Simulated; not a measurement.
# InH2, r2SCAN: a self-consistent calculation at fixed positions

Program: an electronic-structure code (development build), plane waves with its own PAW datasets. The system is an isolated atom, molecule or cluster in a periodic box.

## Input

Lengths are in Å, energies in eV and positions fractional. Keys for the starting density, mixing and convergence are left out.

```yaml
crystal:
  lattice:
    - [11.84561, 0.0, 0.0]
    - [0.0, 11.84561, 0.0]
    - [0.0, 0.0, 11.84561]
  atoms:
    - { symbol: In, position: [0.5, 0.5, 0.5] }
    - { symbol: H, position: [0.623772513, 0.5, 0.58586477] }
    - { symbol: H, position: [0.376227487, 0.5, 0.58586477] }
kpoints:
  mp_grid: { grid: [1, 1, 1], shift: [0.0, 0.0, 0.0] }
magnetization:
  spin_polarized: false
scf:
  occupations: { method: gaussian, width: 0.0319 }
  lower_state_search: "off"
hamiltonian:
  pseudopotentials: { kind: paw }
  xc: r2scan
basis:
  ecutwfc: 500
```

## Result

- Free energy: -5640.5796 eV per cell, -1880.1932 eV per atom (its zero depends on the PAW datasets)
- Energy extrapolated to zero smearing: -5640.5706 eV per cell
- Valence electrons: 15
- k-points at the start of the run: 1
- Spin: not polarised

Electrons near each atom are the smooth valence density's integral over a sphere (radii in Å: In 1.40, H 0.66). The spheres may overlap, only waves up to 11 Å⁻¹ are summed, and the values aren't ionic charges.

| Atom | Electrons |
|---|---|
| In 1 | 11.42 |
| H 2 | 0.62 |
| H 3 | 0.62 |

Long-wave Fourier components of the smooth valence density, as its integral over the cell times exp(-iG·r), in electrons:

| h k l | d, Å | Re | Im |
|---|---|---|---|
| 0 0 1 | 11.846 | -14.0 | 1.08 |
| 0 1 0 | 11.846 | -14.5 | 0.00 |
| 1 0 0 | 11.846 | -13.7 | 0.00 |
| 0 1 1 | 8.376 | 13.6 | -1.05 |
| 0 1 -1 | 8.376 | 13.6 | 1.05 |
| 1 0 1 | 8.376 | 12.9 | -0.72 |
| 1 0 -1 | 8.376 | 12.9 | 0.72 |
| 1 1 0 | 8.376 | 13.3 | 0.00 |
| 1 -1 0 | 8.376 | 13.3 | 0.00 |
| 1 1 1 | 6.839 | -12.5 | 0.71 |
| 1 1 -1 | 6.839 | -12.5 | -0.71 |
| 1 -1 1 | 6.839 | -12.5 | 0.71 |
| 1 -1 -1 | 6.839 | -12.5 | -0.71 |
| 0 0 2 | 5.923 | 11.7 | -1.70 |

This state isn't known to be the ground state.
